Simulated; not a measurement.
# NaBr6YCs2, PBE: a self-consistent calculation at fixed positions

Program: an electronic-structure code (development build), plane waves with its own PAW datasets. The cell is strained, with displaced atoms. It was generated, and needn't be a real material.

## Input

Lengths are in Å, energies in eV and positions fractional. Keys for the starting density, mixing and convergence are left out.

```yaml
crystal:
  lattice:
    - [0.197103, 6.062416, 5.859776]
    - [5.591585, 0.206908, 5.849971]
    - [5.570618, 6.031644, 0.227876]
  atoms:
    - { symbol: Na, position: [0.50127, 0.480768, 0.5113] }
    - { symbol: Br, position: [0.748868, 0.26045, 0.256298] }
    - { symbol: Br, position: [0.221193, 0.771925, 0.256266] }
    - { symbol: Br, position: [0.258248, 0.759823, 0.741028] }
    - { symbol: Br, position: [0.752866, 0.241699, 0.756107] }
    - { symbol: Br, position: [0.23197, 0.246421, 0.757821] }
    - { symbol: Br, position: [0.761094, 0.744878, 0.235325] }
    - { symbol: "Y", position: [0.988329, 0.023907, 0.981824] }
    - { symbol: Cs, position: [0.261585, 0.263122, 0.224382] }
    - { symbol: Cs, position: [0.753192, 0.761737, 0.749975] }
kpoints:
  mp_grid: { grid: [3, 3, 3], shift: [0.0, 0.5, 0.0] }
magnetization:
  spin_polarized: false
scf:
  occupations: { method: fermi_dirac }
  lower_state_search: "off"
hamiltonian:
  pseudopotentials: { kind: paw }
  xc: pbe
total_charge: 1
basis:
  ecutwfc: 420
```

## Result

- Free energy: -33396.0652 eV per cell, -3339.6065 eV per atom (its zero depends on the PAW datasets)
- Energy extrapolated to zero smearing: -33395.9348 eV per cell
- Valence electrons: 79
- k-points at the start of the run: 14
- Spin: not polarised

Electrons near each atom are the smooth valence density's integral over a sphere (radii in Å: Na 1.40, Br 1.40, Y 1.40, Cs 1.40). The spheres may overlap, only waves up to 11 Å⁻¹ are summed, and the values aren't ionic charges.

| Atom | Electrons |
|---|---|
| Na 1 | 8.28 |
| Br 2 | 6.05 |
| Br 3 | 5.98 |
| Br 4 | 6.04 |
| Br 5 | 6.07 |
| Br 6 | 6.08 |
| Br 7 | 6.00 |
| Y 8 | 8.74 |
| Cs 9 | 6.66 |
| Cs 10 | 6.66 |

Long-wave Fourier components of the smooth valence density, as its integral over the cell times exp(-iG·r), in electrons:

| h k l | d, Å | Re | Im |
|---|---|---|---|
| 1 1 1 | 6.839 | 0.12 | 0.05 |
| 0 1 0 | 6.529 | 1.67 | -2.34 |
| 1 0 0 | 6.523 | 2.25 | 0.86 |
| 0 0 1 | 6.488 | 2.03 | 1.68 |
| 1 0 1 | 5.938 | 14.7 | 0.38 |
| 1 1 0 | 5.734 | 14.8 | 0.74 |
| 0 1 1 | 5.478 | 14.5 | 0.33 |
| 2 1 1 | 4.209 | 15.2 | -2.34 |
| 1 1 2 | 4.087 | 14.8 | 2.97 |
| 0 1 -1 | 4.045 | 14.4 | -2.55 |
| 1 2 1 | 4.038 | 14.7 | -0.73 |
| 1 -1 0 | 3.968 | 14.7 | -0.59 |
| 1 0 -1 | 3.888 | 14.4 | 0.26 |
| 2 1 2 | 3.627 | -0.98 | 1.60 |

This state isn't known to be the ground state.
